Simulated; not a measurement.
# Fe4B4, a composed functional: a self-consistent calculation at fixed positions

Program: an electronic-structure code (development build), plane waves with its own PAW datasets. The cell matches entry 4003012 of the Crystallography Open Database, at 1.038 times its volume per atom.

## Input

Lengths are in Å, energies in eV and positions fractional. Keys for the starting density, mixing and convergence are left out.

```yaml
crystal:
  lattice:
    - [5.57072492, 0.0, 0.0]
    - [0.0, 2.98507087, 0.0]
    - [0.0, 0.0, 4.11030058]
  atoms:
    - { symbol: Fe, position: [0.17709, 0.25, 0.11988] }
    - { symbol: Fe, position: [0.32291, 0.75, 0.61988] }
    - { symbol: Fe, position: [0.67709, 0.25, 0.38012] }
    - { symbol: Fe, position: [0.82291, 0.75, 0.88012] }
    - { symbol: B, position: [0.0363, 0.25, 0.6141] }
    - { symbol: B, position: [0.4637, 0.75, 0.1141] }
    - { symbol: B, position: [0.5363, 0.25, 0.8859] }
    - { symbol: B, position: [0.9637, 0.75, 0.3859] }
kpoints:
  mp_grid: { grid: [3, 6, 5], shift: [0.0, 0.5, 0.0] }
magnetization:
  spin_polarized: false
scf:
  occupations: { method: fermi_dirac }
  lower_state_search: "off"
hamiltonian:
  pseudopotentials: { kind: paw }
  xc: { exchange: b88, correlation: lda }
basis:
  ecutwfc: 420
```

## Result

- Free energy: -18704.1494 eV per cell, -2338.0187 eV per atom (its zero depends on the PAW datasets)
- Energy extrapolated to zero smearing: -18703.9298 eV per cell
- Valence electrons: 76
- k-points at the start of the run: 18
- Spin: not polarised

Electrons near each atom are the smooth valence density's integral over a sphere (radii in Å: Fe 1.40, B 1.15). The spheres may overlap, only waves up to 11 Å⁻¹ are summed, and the values aren't ionic charges.

| Atom | Electrons |
|---|---|
| Fe 1 | 16.30 |
| Fe 2 | 16.30 |
| Fe 3 | 16.30 |
| Fe 4 | 16.30 |
| B 5 | 3.28 |
| B 6 | 3.28 |
| B 7 | 3.28 |
| B 8 | 3.28 |

Long-wave Fourier components of the smooth valence density, as its integral over the cell times exp(-iG·r), in electrons:

| h k l | d, Å | Re | Im |
|---|---|---|---|
| 1 0 1 | 3.307 | 10.9 | 0.00 |
| 1 0 -1 | 3.307 | 10.9 | 0.00 |
| 2 0 0 | 2.785 | -22.3 | 0.00 |
| 0 1 1 | 2.415 | -24.7 | 0.00 |
| 0 1 -1 | 2.415 | 24.7 | 0.00 |
| 2 0 1 | 2.306 | -19.8 | 0.00 |
| 2 0 -1 | 2.306 | 19.8 | 0.00 |
| 1 1 1 | 2.216 | -23.7 | 0.00 |
| 1 1 -1 | 2.216 | -23.7 | 0.00 |
| 1 -1 1 | 2.216 | 23.7 | 0.00 |
| 1 -1 -1 | 2.216 | 23.7 | 0.00 |
| 0 0 2 | 2.055 | 2.55 | 0.00 |
| 2 1 0 | 2.037 | -28.2 | 0.00 |
| 2 -1 0 | 2.037 | 28.2 | 0.00 |

This state isn't known to be the ground state.
